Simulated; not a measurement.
# O4SbB, PBE: a self-consistent calculation at fixed positions

Program: an electronic-structure code (development build), plane waves with its own PAW datasets. The cell is a known structure type with other elements put in, then strained and with its atoms displaced. It was generated, and needn't be a real material.

## Input

Lengths are in Å, energies in eV and positions fractional. Keys for the starting density, mixing and convergence are left out.

```yaml
crystal:
  lattice:
    - [-0.024818, 4.593495, 0.103423]
    - [4.648076, -0.024818, -0.03583]
    - [2.338964, 2.205437, -3.405517]
  atoms:
    - { symbol: O, position: [0.405086, 0.294078, 0.726557] }
    - { symbol: O, position: [0.703403, 0.138962, 0.265779] }
    - { symbol: O, position: [0.859406, 0.974954, 0.731543] }
    - { symbol: O, position: [0.020808, 0.587298, 0.27093] }
    - { symbol: Sb, position: [0.007631, 0.995537, 0.005369] }
    - { symbol: B, position: [0.75047, 0.242968, 0.502945] }
kpoints:
  mp_grid: { grid: [5, 5, 5], shift: [0.5, 0.5, 0.5] }
magnetization:
  spin_polarized: false
scf:
  occupations: { method: fermi_dirac }
  lower_state_search: "off"
hamiltonian:
  pseudopotentials: { kind: paw }
  xc: pbe
basis:
  ecutwfc: 420
```

## Result

- Free energy: -8907.4633 eV per cell, -1484.5772 eV per atom (its zero depends on the PAW datasets)
- Energy extrapolated to zero smearing: -8907.4633 eV per cell
- Valence electrons: 42
- k-points at the start of the run: 63
- Spin: not polarised

Electrons near each atom are the smooth valence density's integral over a sphere (radii in Å: O 0.95, Sb 1.40, B 1.15). The spheres may overlap, only waves up to 11 Å⁻¹ are summed, and the values aren't ionic charges.

| Atom | Electrons |
|---|---|
| O 1 | 5.97 |
| O 2 | 5.93 |
| O 3 | 6.01 |
| O 4 | 6.03 |
| Sb 5 | 15.59 |
| B 6 | 4.62 |

Long-wave Fourier components of the smooth valence density, as its integral over the cell times exp(-iG·r), in electrons:

| h k l | d, Å | Re | Im |
|---|---|---|---|
| 1 0 0 | 3.899 | 12.9 | 6.40 |
| 0 1 1 | 3.877 | 12.9 | 6.85 |
| 0 1 0 | 3.823 | 12.8 | -6.59 |
| 1 0 1 | 3.739 | 12.8 | -7.18 |
| 0 0 1 | 3.436 | 5.86 | -0.31 |
| 1 -1 0 | 3.282 | 6.50 | -0.57 |
| 1 1 1 | 3.249 | 6.55 | -0.46 |
| 1 -1 -1 | 2.426 | 8.24 | -13.1 |
| 1 1 0 | 2.386 | 7.75 | 12.4 |
| 1 1 2 | 2.336 | 8.35 | -12.9 |
| 1 -1 1 | 2.324 | 7.56 | 11.6 |
| 0 2 1 | 2.324 | -2.26 | -0.06 |
| 2 0 1 | 2.295 | -2.48 | -1.38 |
| 1 0 -1 | 2.088 | 4.11 | 2.09 |

This state isn't known to be the ground state.
